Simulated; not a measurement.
# ZnHf3Ni6, r2SCAN: a self-consistent calculation at fixed positions

Program: an electronic-structure code (development build), plane waves with its own PAW datasets. The system is an isolated atom, molecule or cluster in a periodic box.

## Input

Lengths are in Å, energies in eV and positions fractional. Keys for the starting density, mixing and convergence are left out.

```yaml
crystal:
  lattice:
    - [16.010842, 0.0, 0.0]
    - [0.0, 16.010842, 0.0]
    - [0.0, 0.0, 16.010842]
  atoms:
    - { symbol: Zn, position: [0.5, 0.5, 0.5] }
    - { symbol: Hf, position: [0.605745854, 0.394254146, 0.605745854] }
    - { symbol: Ni, position: [0.447127073, 0.447127073, 0.658618781], spin: 2 }
    - { symbol: Ni, position: [0.552872927, 0.341381219, 0.447127073], spin: 2 }
    - { symbol: Ni, position: [0.658618781, 0.447127073, 0.447127073], spin: 2 }
    - { symbol: Hf, position: [0.605745854, 0.605745854, 0.394254146] }
    - { symbol: Ni, position: [0.447127073, 0.552872927, 0.341381219], spin: 2 }
    - { symbol: Ni, position: [0.447127073, 0.658618781, 0.447127073], spin: 2 }
    - { symbol: Ni, position: [0.552872927, 0.447127073, 0.341381219], spin: 2 }
    - { symbol: Hf, position: [0.394254146, 0.605745854, 0.605745854] }
kpoints:
  mp_grid: { grid: [1, 1, 1], shift: [0.0, 0.0, 0.0] }
magnetization:
  spin_polarized: true
scf:
  occupations: { method: fermi_dirac }
hamiltonian:
  pseudopotentials: { kind: paw }
  xc: r2scan
basis:
  ecutwfc: 500
```

## Result

- Free energy: -85572.1442 eV per cell, -8557.2144 eV per atom (its zero depends on the PAW datasets)
- Energy extrapolated to zero smearing: -85572.0089 eV per cell
- Valence electrons: 198
- k-points at the start of the run: 1
- Spin: collinear
- Total spin moment of the cell: about 5.6 μB

Electrons near each atom are the smooth valence density's integral over a sphere (radii in Å: Zn 1.40, Hf 1.40, Ni 1.38). The spheres may overlap, only waves up to 11 Å⁻¹ are summed, and the values aren't ionic charges. The spin moments are the program's own, from other spheres that don't overlap.

| Atom | Electrons | Spin moment, μB |
|---|---|---|
| Zn 1 | 11.11 | 0.01 |
| Hf 2 | 23.63 | 0.07 |
| Ni 3 | 17.14 | 0.83 |
| Ni 4 | 17.21 | 0.89 |
| Ni 5 | 17.34 | 0.72 |
| Hf 6 | 23.62 | 0.10 |
| Ni 7 | 17.22 | 0.92 |
| Ni 8 | 17.26 | 0.73 |
| Ni 9 | 17.33 | 0.88 |
| Hf 10 | 23.63 | -0.18 |

Long-wave Fourier components of the smooth valence density, as its integral over the cell times exp(-iG·r), in electrons:

| h k l | d, Å | Re | Im |
|---|---|---|---|
| 0 0 1 | 16.011 | -152 | -16.7 |
| 0 1 0 | 16.011 | -159 | 4.04 |
| 1 0 0 | 16.011 | -166 | 24.9 |
| 0 1 1 | 11.321 | 132 | 10.0 |
| 0 1 -1 | 11.321 | 107 | -17.0 |
| 1 0 1 | 11.321 | 145 | -7.20 |
| 1 0 -1 | 11.321 | 107 | -38.8 |
| 1 1 0 | 11.321 | 158 | -24.3 |
| 1 -1 0 | 11.321 | 107 | -17.1 |
| 1 1 1 | 9.244 | -147 | 18.5 |
| 1 1 -1 | 9.244 | -92.9 | 27.7 |
| 1 -1 1 | 9.244 | -81.8 | -4.23 |
| 1 -1 -1 | 9.244 | -70.8 | 36.2 |
| 0 0 2 | 8.005 | 48.4 | 24.1 |

This state isn't known to be the ground state.
